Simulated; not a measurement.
# Al2LuGe2, r2SCAN: a self-consistent calculation at fixed positions

Program: an electronic-structure code (development build), plane waves with its own PAW datasets. The cell is strained, with displaced atoms. It was generated, and needn't be a real material.

## Input

Lengths are in Å, energies in eV and positions fractional. Keys for the starting density, mixing and convergence are left out.

```yaml
crystal:
  lattice:
    - [4.121526, -0.007951, 0.00772]
    - [-2.067649, 3.591933, -0.008885]
    - [0.012277, -0.009226, 6.574525]
  atoms:
    - { symbol: Al, position: [0.313877, 0.653214, 0.644935] }
    - { symbol: Al, position: [0.660989, 0.34068, 0.357245] }
    - { symbol: Lu, position: [0.975391, 0.999089, 0.998664] }
    - { symbol: Ge, position: [0.32828, 0.67043, 0.245035] }
    - { symbol: Ge, position: [0.642136, 0.324052, 0.750039] }
kpoints:
  mp_grid: { grid: [5, 5, 3], shift: [0.0, 0.5, 0.5] }
magnetization:
  spin_polarized: false
scf:
  occupations: { method: cold, width: 0.0825 }
  lower_state_search: "off"
hamiltonian:
  pseudopotentials: { kind: paw }
  xc: r2scan
basis:
  ecutwfc: 500
```

## Result

- Free energy: -24432.3085 eV per cell, -4886.4617 eV per atom (its zero depends on the PAW datasets)
- Energy extrapolated to zero smearing: -24432.3077 eV per cell
- Valence electrons: 59
- k-points at the start of the run: 38
- Spin: not polarised

Electrons near each atom are the smooth valence density's integral over a sphere (radii in Å: Al 1.40, Lu 1.40, Ge 1.40). The spheres may overlap, only waves up to 11 Å⁻¹ are summed, and the values aren't ionic charges.

| Atom | Electrons |
|---|---|
| Al 1 | 2.21 |
| Al 2 | 2.20 |
| Lu 3 | 22.86 |
| Ge 4 | 13.33 |
| Ge 5 | 13.34 |

Long-wave Fourier components of the smooth valence density, as its integral over the cell times exp(-iG·r), in electrons:

| h k l | d, Å | Re | Im |
|---|---|---|---|
| 0 0 1 | 6.574 | 20.4 | 0.21 |
| 0 1 0 | 3.588 | 7.91 | -0.08 |
| 1 -1 0 | 3.580 | 7.48 | 1.97 |
| 1 0 0 | 3.568 | 6.02 | 1.74 |
| 0 0 2 | 3.287 | -2.84 | -0.33 |
| 0 1 -1 | 3.153 | 0.89 | -0.05 |
| 1 -1 1 | 3.150 | 34.3 | 4.34 |
| 0 1 1 | 3.146 | 34.8 | 0.82 |
| 1 0 1 | 3.138 | 1.74 | 1.12 |
| 1 -1 -1 | 3.138 | 0.91 | 1.49 |
| 1 0 -1 | 3.134 | 33.4 | 3.81 |
| 0 1 -2 | 2.427 | 22.2 | -0.27 |
| 1 -1 2 | 2.427 | 23.3 | 3.36 |
| 0 1 2 | 2.420 | 23.2 | 0.74 |

This state isn't known to be the ground state.
